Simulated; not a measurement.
# B2La2N2Ni2, LDA: a self-consistent calculation at fixed positions

Program: an electronic-structure code (development build), plane waves with its own PAW datasets. The cell matches entry 1511203 of the Crystallography Open Database, at 1.040 times its volume per atom.

## Input

Lengths are in Å, energies in eV and positions fractional. Keys for the starting density, mixing and convergence are left out.

```yaml
crystal:
  lattice:
    - [3.779209, 0.0, 0.0]
    - [0.0, 3.779209, 0.0]
    - [0.0, 0.0, 7.740794]
  atoms:
    - { symbol: B, position: [0.75, 0.75, 0.44] }
    - { symbol: B, position: [0.25, 0.25, 0.56] }
    - { symbol: La, position: [0.25, 0.25, 0.17] }
    - { symbol: La, position: [0.75, 0.75, 0.83] }
    - { symbol: "N", position: [0.75, 0.75, 0.18] }
    - { symbol: "N", position: [0.25, 0.25, 0.82] }
    - { symbol: Ni, position: [0.75, 0.25, 0.5] }
    - { symbol: Ni, position: [0.25, 0.75, 0.5] }
kpoints:
  mp_grid: { grid: [5, 5, 3], shift: [0.0, 0.0, 0.0] }
magnetization:
  spin_polarized: false
scf:
  occupations: { method: tetrahedron }
  lower_state_search: "off"
hamiltonian:
  pseudopotentials: { kind: paw }
  xc: lda
basis:
  ecutwfc: 420
```

## Result

- Free energy: -24750.9676 eV per cell, -3093.8710 eV per atom (its zero depends on the PAW datasets)
- Valence electrons: 74
- k-points at the start of the run: 12
- Spin: not polarised

Electrons near each atom are the smooth valence density's integral over a sphere (radii in Å: B 1.15, La 1.40, N 1.02, Ni 1.38). The spheres may overlap, only waves up to 11 Å⁻¹ are summed, and the values aren't ionic charges.

| Atom | Electrons |
|---|---|
| B 1 | 3.09 |
| B 2 | 3.09 |
| La 3 | 8.27 |
| La 4 | 8.27 |
| N 5 | 4.64 |
| N 6 | 4.64 |
| Ni 7 | 18.52 |
| Ni 8 | 18.52 |

Long-wave Fourier components of the smooth valence density, as its integral over the cell times exp(-iG·r), in electrons:

| h k l | d, Å | Re | Im |
|---|---|---|---|
| 0 0 1 | 7.741 | -26.4 | 0.00 |
| 0 0 2 | 3.870 | 21.5 | 0.00 |
| 0 1 1 | 3.396 | -0.59 | 0.00 |
| 0 1 -1 | 3.396 | 0.59 | 0.00 |
| 1 0 1 | 3.396 | -0.59 | 0.00 |
| 1 0 -1 | 3.396 | 0.59 | 0.00 |
| 0 1 2 | 2.704 | -2.19 | 0.00 |
| 0 1 -2 | 2.704 | 2.19 | 0.00 |
| 1 0 2 | 2.704 | -2.19 | 0.00 |
| 1 0 -2 | 2.704 | 2.19 | 0.00 |
| 1 1 0 | 2.672 | 10.8 | 0.00 |
| 1 -1 0 | 2.672 | -10.8 | 0.00 |
| 0 0 3 | 2.580 | -38.1 | 0.00 |
| 1 1 1 | 2.526 | -28.3 | 0.00 |

This state isn't known to be the ground state.
